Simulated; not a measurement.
# CsSbF6, r2SCAN: a self-consistent calculation at fixed positions

Program: an electronic-structure code (development build), plane waves with its own PAW datasets. The cell is strained, with displaced atoms. It was generated, and needn't be a real material.

## Input

Lengths are in Å, energies in eV and positions fractional. Keys for the starting density, mixing and convergence are left out.

```yaml
crystal:
  lattice:
    - [3.818565, 2.208937, 2.633983]
    - [-3.808464, 2.179278, 2.644062]
    - [-0.020636, -4.421266, 2.666409]
  atoms:
    - { symbol: Cs, position: [0.502777, 0.524455, 0.504564] }
    - { symbol: Sb, position: [0.980922, 0.039943, 0.017239] }
    - { symbol: F, position: [0.234109, 0.276094, 0.912779] }
    - { symbol: F, position: [0.890899, 0.189288, 0.303654] }
    - { symbol: F, position: [0.267798, 0.924833, 0.219845] }
    - { symbol: F, position: [0.768919, 0.705501, 0.092751] }
    - { symbol: F, position: [0.062324, 0.76775, 0.719546] }
    - { symbol: F, position: [0.740412, 0.067427, 0.823334] }
kpoints:
  mp_grid: { grid: [4, 4, 4], shift: [0.0, 0.0, 0.5] }
magnetization:
  spin_polarized: false
scf:
  occupations: { method: fermi_dirac, width: 0.0683 }
  lower_state_search: "off"
hamiltonian:
  pseudopotentials: { kind: paw }
  xc: r2scan
basis:
  ecutwfc: 500
```

## Result

- Free energy: -17044.2100 eV per cell, -2130.5263 eV per atom (its zero depends on the PAW datasets)
- Energy extrapolated to zero smearing: -17044.2100 eV per cell
- Valence electrons: 66
- k-points at the start of the run: 32
- Spin: not polarised

Electrons near each atom are the smooth valence density's integral over a sphere (radii in Å: Cs 1.40, Sb 1.40, F 0.96). The spheres may overlap, only waves up to 11 Å⁻¹ are summed, and the values aren't ionic charges.

| Atom | Electrons |
|---|---|
| Cs 1 | 6.70 |
| Sb 2 | 15.96 |
| F 3 | 6.80 |
| F 4 | 6.88 |
| F 5 | 6.78 |
| F 6 | 6.75 |
| F 7 | 6.73 |
| F 8 | 7.13 |

Long-wave Fourier components of the smooth valence density, as its integral over the cell times exp(-iG·r), in electrons:

| h k l | d, Å | Re | Im |
|---|---|---|---|
| 0 0 1 | 5.104 | 17.4 | -1.60 |
| 1 0 0 | 5.074 | 17.0 | 3.05 |
| 0 1 0 | 5.065 | 17.4 | -1.17 |
| 1 0 -1 | 3.831 | 11.4 | 1.56 |
| 1 -1 0 | 3.813 | 15.7 | 3.55 |
| 0 1 -1 | 3.805 | 14.7 | -0.57 |
| 0 1 1 | 3.417 | 12.9 | -5.45 |
| 1 0 1 | 3.404 | 12.5 | 1.87 |
| 1 1 0 | 3.393 | 13.5 | -0.11 |
| 1 -1 -1 | 3.066 | 13.3 | 2.88 |
| 1 1 -1 | 3.045 | 13.2 | 3.01 |
| 1 -1 1 | 3.044 | 12.7 | 2.69 |
| 1 1 1 | 2.648 | -20.2 | -2.45 |
| 0 0 2 | 2.552 | -2.50 | 1.48 |

This state isn't known to be the ground state.
